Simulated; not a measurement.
# S8Cu4Cd2Ge2, a composed functional: a self-consistent calculation at fixed positions

Program: an electronic-structure code (development build), plane waves with its own PAW datasets. The cell is strained, with displaced atoms. It was generated, and needn't be a real material.

## Input

Lengths are in Å, energies in eV and positions fractional. Keys for the starting density, mixing and convergence are left out.

```yaml
crystal:
  lattice:
    - [7.701829, 0.037378, -0.000384]
    - [0.031853, 6.318808, -0.010027]
    - [-0.000315, -0.009635, 6.335533]
  atoms:
    - { symbol: S, position: [0.244129, 0.370249, 0.34721] }
    - { symbol: S, position: [0.279113, 0.642436, 0.854265] }
    - { symbol: S, position: [0.773484, 0.380231, 0.373118] }
    - { symbol: S, position: [0.749204, 0.663772, 0.835043] }
    - { symbol: S, position: [0.999191, 0.197275, 0.813064] }
    - { symbol: S, position: [0.505441, 0.782806, 0.295703] }
    - { symbol: Cu, position: [0.272819, 0.308446, 0.019831] }
    - { symbol: Cu, position: [0.225005, 0.63537, 0.485647] }
    - { symbol: Cu, position: [0.748729, 0.317001, 0.991179] }
    - { symbol: Cu, position: [0.738075, 0.6781, 0.523456] }
    - { symbol: S, position: [0.001997, 0.838085, 0.435928] }
    - { symbol: S, position: [0.488714, 0.162459, 0.888366] }
    - { symbol: Cd, position: [0.987364, 0.81373, 0.990632] }
    - { symbol: Cd, position: [0.49361, 0.169183, 0.490559] }
    - { symbol: Ge, position: [0.991678, 0.196345, 0.485261] }
    - { symbol: Ge, position: [0.502471, 0.809313, 0.018224] }
kpoints:
  mp_grid: { grid: [3, 3, 3], shift: [0.0, 0.5, 0.0] }
magnetization:
  spin_polarized: false
scf:
  occupations: { method: fermi_dirac }
  lower_state_search: "off"
hamiltonian:
  pseudopotentials: { kind: paw }
  xc: { exchange: { pbe: 0.68, rpw86: 0.32 }, correlation: lyp }
basis:
  ecutwfc: 420
```

## Result

- Free energy: -58943.4935 eV per cell, -3683.9683 eV per atom (its zero depends on the PAW datasets)
- Energy extrapolated to zero smearing: -58943.4918 eV per cell
- Valence electrons: 192
- k-points at the start of the run: 14
- Spin: not polarised

Electrons near each atom are the smooth valence density's integral over a sphere (radii in Å: S 1.32, Cu 1.40, Cd 1.40, Ge 1.40). The spheres may overlap, only waves up to 11 Å⁻¹ are summed, and the values aren't ionic charges.

| Atom | Electrons |
|---|---|
| S 1 | 5.97 |
| S 2 | 5.45 |
| S 3 | 5.60 |
| S 4 | 5.79 |
| S 5 | 5.57 |
| S 6 | 6.05 |
| Cu 7 | 19.04 |
| Cu 8 | 19.25 |
| Cu 9 | 18.58 |
| Cu 10 | 19.26 |
| S 11 | 5.50 |
| S 12 | 5.59 |
| Cd 13 | 18.77 |
| Cd 14 | 18.72 |
| Ge 15 | 13.46 |
| Ge 16 | 13.90 |

Long-wave Fourier components of the smooth valence density, as the integral over the cell of the density times exp(-iG·r), in electrons:

| h k l | d, Å | Re | Im |
|---|---|---|---|
| 1 0 0 | 7.702 | -1.28 | 1.75 |
| 0 0 1 | 6.335 | -0.82 | -1.02 |
| 0 1 0 | 6.319 | -13.4 | -1.51 |
| 1 1 0 | 4.909 | -7.00 | 12.5 |
| 1 0 -1 | 4.893 | 8.32 | -3.92 |
| 1 0 1 | 4.893 | -6.95 | 5.30 |
| 1 -1 0 | 4.861 | 3.37 | -5.85 |
| 0 1 -1 | 4.481 | 7.73 | -9.32 |
| 0 1 1 | 4.467 | 2.61 | -7.38 |
| 1 1 -1 | 3.885 | 6.09 | -2.53 |
| 1 1 1 | 3.876 | 7.42 | -0.64 |
| 1 -1 1 | 3.861 | 10.7 | -2.10 |
| 1 -1 -1 | 3.852 | -0.41 | -6.71 |
| 2 0 0 | 3.851 | -9.99 | 3.72 |

This state isn't known to be the ground state.
